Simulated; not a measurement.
# K3GaF6, r2SCAN: a self-consistent calculation at fixed positions

Program: an electronic-structure code (development build), plane waves with its own PAW datasets. The cell is strained, with displaced atoms. It was generated, and needn't be a real material.

## Input

Lengths are in Å, energies in eV and positions fractional. Keys for the starting density, mixing and convergence are left out.

```yaml
crystal:
  lattice:
    - [0.004085, 4.300273, 4.321484]
    - [4.333479, -0.016731, 4.342301]
    - [4.311652, 4.299263, 0.005095]
  atoms:
    - { symbol: K, position: [0.269687, 0.2261, 0.260884] }
    - { symbol: K, position: [0.750832, 0.746684, 0.762654] }
    - { symbol: K, position: [0.018286, 0.987746, 0.997437] }
    - { symbol: Ga, position: [0.476028, 0.487556, 0.523045] }
    - { symbol: F, position: [0.680158, 0.324637, 0.279458] }
    - { symbol: F, position: [0.256171, 0.71852, 0.298041] }
    - { symbol: F, position: [0.293879, 0.693586, 0.748145] }
    - { symbol: F, position: [0.726235, 0.264349, 0.694562] }
    - { symbol: F, position: [0.296846, 0.287904, 0.691704] }
    - { symbol: F, position: [0.711851, 0.725684, 0.252995] }
kpoints:
  mp_grid: { grid: [4, 4, 4], shift: [0.0, 0.0, 0.0] }
magnetization:
  spin_polarized: false
scf:
  occupations: { method: fermi_dirac }
  lower_state_search: "off"
hamiltonian:
  pseudopotentials: { kind: paw }
  xc: r2scan
basis:
  ecutwfc: 500
```

## Result

- Free energy: -13288.1520 eV per cell, -1328.8152 eV per atom (its zero depends on the PAW datasets)
- Energy extrapolated to zero smearing: -13288.1520 eV per cell
- Valence electrons: 82
- k-points at the start of the run: 36
- Spin: not polarised

Electrons near each atom are the smooth valence density's integral over a sphere (radii in Å: K 1.40, Ga 1.40, F 0.96). The spheres may overlap, only waves up to 11 Å⁻¹ are summed, and the values aren't ionic charges.

| Atom | Electrons |
|---|---|
| K 1 | 7.80 |
| K 2 | 7.80 |
| K 3 | 7.96 |
| Ga 4 | 14.38 |
| F 5 | 6.81 |
| F 6 | 6.77 |
| F 7 | 6.77 |
| F 8 | 6.78 |
| F 9 | 6.89 |
| F 10 | 6.74 |

Long-wave Fourier components of the smooth valence density, as its integral over the cell times exp(-iG·r), in electrons:

| h k l | d, Å | Re | Im |
|---|---|---|---|
| 0 1 0 | 5.010 | -12.6 | 0.14 |
| 1 1 1 | 4.984 | -13.0 | -1.72 |
| 1 0 0 | 4.978 | -13.8 | -2.61 |
| 0 0 1 | 4.977 | -11.6 | 1.13 |
| 1 1 0 | 4.329 | 17.7 | 4.32 |
| 0 1 1 | 4.320 | 18.1 | 4.01 |
| 1 0 1 | 4.308 | 17.3 | 2.10 |
| 1 2 1 | 3.067 | 15.8 | 4.66 |
| 0 1 -1 | 3.059 | 14.6 | 6.18 |
| 1 -1 0 | 3.057 | 16.4 | -2.81 |
| 1 0 -1 | 3.049 | 15.0 | 2.72 |
| 2 1 1 | 3.048 | 15.1 | -2.30 |
| 1 1 2 | 3.044 | 15.1 | 1.38 |
| 1 2 0 | 2.617 | -4.44 | -3.34 |

This state isn't known to be the ground state.
